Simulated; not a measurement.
# Cu4O8Ag4, PBE +U: a self-consistent calculation at fixed positions

Program: an electronic-structure code (development build), plane waves with its own PAW datasets. The cell matches entry 3000419 of the Crystallography Open Database, at 0.990 times its volume per atom.

## Input

Lengths are in Å, energies in eV and positions fractional. Keys for the starting density, mixing and convergence are left out.

```yaml
crystal:
  lattice:
    - [3.02900354, 0.0, 12.35422798]
    - [-1.51450177, 2.62319281, 0.0]
    - [3.02900354, 0.0, -12.35422798]
  atoms:
    - { symbol: Cu, position: [0.0, 0.0, 0.0], spin: 1.0 }
    - { symbol: Cu, position: [0.5, 0.0, 0.5], spin: -1.0 }
    - { symbol: Cu, position: [0.25, 0.0, 0.75], spin: 1.0 }
    - { symbol: Cu, position: [0.75, 0.0, 0.25], spin: -1.0 }
    - { symbol: O, position: [0.20833, 0.66667, 0.125], spin: 0.0 }
    - { symbol: O, position: [0.70833, 0.66667, 0.625], spin: 0.0 }
    - { symbol: O, position: [0.125, 0.33333, 0.54167], spin: 0.0 }
    - { symbol: O, position: [0.625, 0.33333, 0.04167], spin: 0.0 }
    - { symbol: O, position: [0.375, 0.66667, 0.95833], spin: 0.0 }
    - { symbol: O, position: [0.875, 0.66667, 0.45833], spin: 0.0 }
    - { symbol: O, position: [0.29167, 0.33333, 0.375], spin: 0.0 }
    - { symbol: O, position: [0.79167, 0.33333, 0.875], spin: 0.0 }
    - { symbol: Ag, position: [0.291665, 0.66667, 0.041665], spin: 0.0 }
    - { symbol: Ag, position: [0.791665, 0.66667, 0.541665], spin: 0.0 }
    - { symbol: Ag, position: [0.208335, 0.33333, 0.458335], spin: 0.0 }
    - { symbol: Ag, position: [0.708335, 0.33333, 0.958335], spin: 0.0 }
kpoints:
  mp_grid: { grid: [4, 7, 4], shift: [0.0, 0.5, 0.0] }
magnetization:
  spin_polarized: true
scf:
  occupations: { method: fermi_dirac }
hamiltonian:
  pseudopotentials: { kind: paw }
  xc: pbe
  hubbard:
    projectors: all-electron-ortho-atomic
    sites: [{ species: Cu, l: d, u_eff: 2.53 }]
basis:
  ecutwfc: 420
```

## Result

- Free energy: -61385.0082 eV per cell, -3836.5630 eV per atom (its zero depends on the PAW datasets)
- Energy extrapolated to zero smearing: -61384.9028 eV per cell
- Valence electrons: 200
- k-points at the start of the run: 37
- Spin: collinear
- Total spin moment of the cell: about -6.8 μB

Electrons near each atom are the smooth valence density's integral over a sphere (radii in Å: Cu 1.40, O 0.95, Ag 1.40). The spheres may overlap, only waves up to 11 Å⁻¹ are summed, and the values aren't ionic charges. The spin moments are the program's own, from other spheres that don't overlap.

| Atom | Electrons | Spin moment, μB |
|---|---|---|
| Cu 1 | 18.99 | -0.78 |
| Cu 2 | 18.99 | -0.78 |
| Cu 3 | 18.99 | -0.78 |
| Cu 4 | 18.99 | -0.78 |
| O 5 | 5.60 | -0.39 |
| O 6 | 5.60 | -0.39 |
| O 7 | 5.60 | -0.39 |
| O 8 | 5.60 | -0.39 |
| O 9 | 5.60 | -0.39 |
| O 10 | 5.60 | -0.39 |
| O 11 | 5.60 | -0.39 |
| O 12 | 5.60 | -0.39 |
| Ag 13 | 18.15 | -0.06 |
| Ag 14 | 18.15 | -0.06 |
| Ag 15 | 18.15 | -0.06 |
| Ag 16 | 18.15 | -0.06 |

Long-wave Fourier components of the smooth valence density, as the integral over the cell of the density times exp(-iG·r), in electrons:

| h k l | d, Å | Re | Im |
|---|---|---|---|
| 2 0 -2 | 6.177 | 24.7 | 0.00 |
| 4 0 -4 | 3.089 | 91.8 | 0.00 |
| 1 0 1 | 2.623 | 15.5 | 0.00 |
| 0 1 0 | 2.623 | 15.5 | 0.00 |
| 1 -1 1 | 2.623 | 15.5 | 0.00 |
| 0 0 2 | 2.566 | 51.9 | 0.00 |
| 2 0 0 | 2.566 | -51.9 | 0.00 |
| 0 1 -2 | 2.566 | -51.9 | 0.00 |
| 2 -1 0 | 2.566 | 51.9 | 0.00 |
| 1 1 -1 | 2.566 | 51.9 | 0.00 |
| 1 -1 -1 | 2.566 | -51.9 | 0.00 |
| 1 0 -3 | 2.414 | 65.0 | 0.00 |
| 3 0 -1 | 2.414 | 65.0 | 0.00 |
| 1 1 -3 | 2.414 | 65.0 | 0.00 |

This state isn't known to be the ground state.
